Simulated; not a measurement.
# C4O4, PBE: a self-consistent calculation at fixed positions

Program: an electronic-structure code (development build), plane waves with its own PAW datasets. The cell is strained, with displaced atoms. It was generated, and needn't be a real material.

## Input

Lengths are in Å, energies in eV and positions fractional. Keys for the starting density, mixing and convergence are left out.

```yaml
crystal:
  lattice:
    - [5.60355247, 0.00398231, 0.00435422]
    - [0.00398231, 5.7075081, 0.03185352]
    - [0.00435422, 0.03185352, 5.6431938]
  atoms:
    - { symbol: C, position: [0.94826526, 0.932117, 0.94984328] }
    - { symbol: C, position: [0.5407056, 0.05664698, 0.47406405] }
    - { symbol: C, position: [0.42662055, 0.53035914, 0.02173578] }
    - { symbol: C, position: [0.0538532, 0.46192479, 0.54629068] }
    - { symbol: O, position: [0.06406163, 0.07366181, 0.06413415] }
    - { symbol: O, position: [0.42135732, 0.9256457, 0.56019682] }
    - { symbol: O, position: [0.5927841, 0.43438689, 0.94633731] }
    - { symbol: O, position: [0.9109827, 0.55027053, 0.43092288] }
kpoints:
  mp_grid: { grid: [3, 3, 3], shift: [0.5, 0.5, 0.5] }
magnetization:
  spin_polarized: false
scf:
  occupations: { method: fermi_dirac, width: 0.1325 }
  lower_state_search: "off"
hamiltonian:
  pseudopotentials: { kind: paw }
  xc: pbe
basis:
  ecutwfc: 420
```

## Result

- Free energy: -3266.0121 eV per cell, -408.2515 eV per atom (its zero depends on the PAW datasets)
- Energy extrapolated to zero smearing: -3266.0121 eV per cell
- Valence electrons: 40
- k-points at the start of the run: 14
- Spin: not polarised

Electrons near each atom are the smooth valence density's integral over a sphere (radii in Å: C 1.06, O 0.95). The spheres may overlap, only waves up to 11 Å⁻¹ are summed, and the values aren't ionic charges.

| Atom | Electrons |
|---|---|
| C 1 | 4.22 |
| C 2 | 4.85 |
| C 3 | 4.56 |
| C 4 | 4.65 |
| O 5 | 5.81 |
| O 6 | 6.03 |
| O 7 | 5.93 |
| O 8 | 5.96 |

Long-wave Fourier components of the smooth valence density, as its integral over the cell times exp(-iG·r), in electrons:

| h k l | d, Å | Re | Im |
|---|---|---|---|
| 0 1 0 | 5.707 | -0.86 | -0.45 |
| 0 0 1 | 5.643 | 0.13 | 0.36 |
| 1 0 0 | 5.604 | 0.40 | 0.49 |
| 0 1 1 | 4.035 | -1.08 | -3.79 |
| 1 1 0 | 4.001 | 0.11 | -5.27 |
| 1 -1 0 | 3.996 | -0.69 | -5.10 |
| 0 1 -1 | 3.990 | 0.30 | -4.39 |
| 1 0 1 | 3.979 | 1.04 | -3.80 |
| 1 0 -1 | 3.973 | 0.49 | 4.49 |
| 1 1 1 | 3.278 | 20.8 | 2.00 |
| 1 -1 -1 | 3.271 | 21.7 | 1.12 |
| 1 -1 1 | 3.251 | 21.2 | -0.84 |
| 1 1 -1 | 3.250 | 21.6 | 0.16 |
| 0 2 0 | 2.854 | 17.6 | 0.96 |

This state isn't known to be the ground state.
